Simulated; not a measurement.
# V4Si2O8, PBE +U: a self-consistent calculation at fixed positions

Program: an electronic-structure code (development build), plane waves with its own PAW datasets. The cell is a known structure type with other elements put in, at an estimated volume. It was generated, and needn't be a real material.

## Input

Lengths are in Å, energies in eV and positions fractional. Keys for the starting density, mixing and convergence are left out.

```yaml
crystal:
  lattice:
    - [0.0, 4.15378589, 4.15378589]
    - [4.15378589, 0.0, 4.15378589]
    - [4.15378589, 4.15378589, 0.0]
  atoms:
    - { symbol: V, position: [0.625, 0.625, 0.625], spin: 2.0 }
    - { symbol: V, position: [0.125, 0.625, 0.625], spin: -2.0 }
    - { symbol: V, position: [0.625, 0.625, 0.125], spin: 2.0 }
    - { symbol: V, position: [0.625, 0.125, 0.625], spin: -2.0 }
    - { symbol: Si, position: [0.0, 0.0, 0.0] }
    - { symbol: Si, position: [0.25, 0.25, 0.25] }
    - { symbol: O, position: [0.3678, 0.3678, 0.3678] }
    - { symbol: O, position: [0.3534, 0.8822, 0.8822] }
    - { symbol: O, position: [0.3678, 0.3678, 0.8966] }
    - { symbol: O, position: [0.8822, 0.3534, 0.8822] }
    - { symbol: O, position: [0.8966, 0.3678, 0.3678] }
    - { symbol: O, position: [0.8822, 0.8822, 0.8822] }
    - { symbol: O, position: [0.3678, 0.8966, 0.3678] }
    - { symbol: O, position: [0.8822, 0.8822, 0.3534] }
kpoints:
  mp_grid: { grid: [4, 4, 4], shift: [0.0, 0.0, 0.0] }
magnetization:
  spin_polarized: true
scf:
  occupations: { method: gaussian, width: 0.018 }
hamiltonian:
  pseudopotentials: { kind: paw }
  xc: pbe
  hubbard:
    projectors: all-electron-ortho-atomic
    sites:
      - { species: V, l: d, u_eff: 4.85 }
      - { species: O, l: p, u_eff: 3.61 }
basis:
  ecutwfc: 420
```

## Result

- Free energy: -17453.5940 eV per cell, -1246.6853 eV per atom (its zero depends on the PAW datasets)
- Energy extrapolated to zero smearing: -17453.5940 eV per cell
- Valence electrons: 108
- k-points at the start of the run: 18
- Spin: collinear
- Total spin moment of the cell: about 0.0 μB

Electrons near each atom are the smooth valence density's integral over a sphere (radii in Å: V 1.40, Si 1.40, O 0.95). The spheres may overlap, only waves up to 11 Å⁻¹ are summed, and the values aren't ionic charges. The spin moments are the program's own, from other spheres that don't overlap.

| Atom | Electrons | Spin moment, μB |
|---|---|---|
| V 1 | 12.32 | 2.25 |
| V 2 | 12.32 | -2.25 |
| V 3 | 12.32 | 2.25 |
| V 4 | 12.32 | -2.25 |
| Si 5 | 6.10 | 0.00 |
| Si 6 | 6.10 | 0.00 |
| O 7 | 5.90 | 0.00 |
| O 8 | 5.90 | 0.00 |
| O 9 | 5.90 | 0.00 |
| O 10 | 5.90 | 0.00 |
| O 11 | 5.90 | 0.00 |
| O 12 | 5.90 | 0.00 |
| O 13 | 5.90 | 0.00 |
| O 14 | 5.90 | 0.00 |

Long-wave Fourier components of the smooth valence density, as its integral over the cell times exp(-iG·r), in electrons:

| h k l | d, Å | Re | Im |
|---|---|---|---|
| 0 0 1 | 4.796 | -10.7 | 10.7 |
| 0 1 0 | 4.796 | -10.7 | 10.7 |
| 1 0 0 | 4.796 | -10.7 | 10.7 |
| 1 1 1 | 4.796 | -10.7 | -10.7 |
| 0 1 -1 | 2.937 | 1.88 | 0.00 |
| 1 0 -1 | 2.937 | 1.88 | 0.00 |
| 1 1 2 | 2.937 | 1.87 | 0.00 |
| 1 2 1 | 2.937 | 1.88 | 0.00 |
| 1 -1 0 | 2.937 | 1.87 | 0.00 |
| 2 1 1 | 2.937 | 1.88 | 0.00 |
| 0 1 2 | 2.505 | 11.3 | 11.3 |
| 0 2 1 | 2.505 | 11.3 | 11.3 |
| 1 0 2 | 2.505 | 11.3 | 11.3 |
| 1 1 -1 | 2.505 | 11.3 | -11.3 |

This state isn't known to be the ground state.
